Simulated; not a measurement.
# Rb2Co2Cl6, LDA: a self-consistent calculation at fixed positions

Program: an electronic-structure code (development build), plane waves with its own PAW datasets. The cell is a known structure type with other elements put in, then strained and with its atoms displaced. It was generated, and needn't be a real material.

## Input

Lengths are in Å, energies in eV and positions fractional. Keys for the starting density, mixing and convergence are left out.

```yaml
crystal:
  lattice:
    - [7.26206, -0.083473, 0.04822]
    - [-3.703319, 6.173964, -0.016164]
    - [0.040383, 0.007684, 6.048677]
  atoms:
    - { symbol: Rb, position: [0.33346, 0.669823, 0.728028] }
    - { symbol: Rb, position: [0.650346, 0.309813, 0.251064] }
    - { symbol: Co, position: [0.990209, 0.010914, 0.008391] }
    - { symbol: Co, position: [0.987561, 0.012092, 0.516768] }
    - { symbol: Cl, position: [0.1445, 0.822517, 0.278441] }
    - { symbol: Cl, position: [0.308201, 0.170253, 0.747858] }
    - { symbol: Cl, position: [0.174128, 0.316583, 0.251931] }
    - { symbol: Cl, position: [0.85338, 0.170747, 0.764508] }
    - { symbol: Cl, position: [0.698812, 0.849401, 0.279251] }
    - { symbol: Cl, position: [0.841173, 0.699461, 0.749125] }
kpoints:
  mp_grid: { grid: [3, 3, 3], shift: [0.5, 0.5, 0.5] }
magnetization:
  spin_polarized: true
  magnetic_field: -105.46
scf:
  occupations: { method: fermi_dirac, width: 0.0467 }
hamiltonian:
  pseudopotentials: { kind: paw }
  xc: lda
basis:
  ecutwfc: 420
```

## Result

- Free energy: -22741.9089 eV per cell, -2274.1909 eV per atom (its zero depends on the PAW datasets)
- Energy extrapolated to zero smearing: -22741.8699 eV per cell
- Valence electrons: 94
- k-points at the start of the run: 14
- Spin: collinear
- Total spin moment of the cell: about -6.0 μB

Electrons near each atom are the smooth valence density's integral over a sphere (radii in Å: Rb 1.40, Co 1.39, Cl 1.28). The spheres may overlap, only waves up to 11 Å⁻¹ are summed, and the values aren't ionic charges. The spin moments are the program's own, from other spheres that don't overlap.

| Atom | Electrons | Spin moment, μB |
|---|---|---|
| Rb 1 | 7.42 | 0.00 |
| Rb 2 | 7.41 | 0.00 |
| Co 3 | 16.21 | -2.41 |
| Co 4 | 16.37 | -2.41 |
| Cl 5 | 6.14 | -0.13 |
| Cl 6 | 6.18 | -0.13 |
| Cl 7 | 6.19 | -0.14 |
| Cl 8 | 6.21 | -0.14 |
| Cl 9 | 6.22 | -0.14 |
| Cl 10 | 6.19 | -0.14 |

Long-wave Fourier components of the smooth valence density, as the integral over the cell of the density times exp(-iG·r), in electrons:

| h k l | d, Å | Re | Im |
|---|---|---|---|
| 1 -1 0 | 6.312 | 33.1 | 4.83 |
| 1 0 0 | 6.184 | 32.5 | 1.54 |
| 0 1 0 | 6.131 | 32.4 | -2.65 |
| 0 0 1 | 6.048 | -2.76 | 0.89 |
| 1 -1 1 | 4.389 | -3.34 | 0.98 |
| 1 0 1 | 4.352 | 3.01 | 2.16 |
| 1 -1 -1 | 4.345 | 3.56 | -1.94 |
| 0 1 1 | 4.312 | -2.82 | -2.16 |
| 0 1 -1 | 4.300 | 2.31 | -2.74 |
| 1 0 -1 | 4.297 | -1.98 | -0.67 |
| 2 -1 0 | 3.630 | 28.3 | 5.65 |
| 1 -2 0 | 3.598 | 27.9 | 5.74 |
| 1 1 0 | 3.527 | 28.2 | 2.85 |
| 2 -2 0 | 3.156 | 12.4 | 7.30 |

This state isn't known to be the ground state.
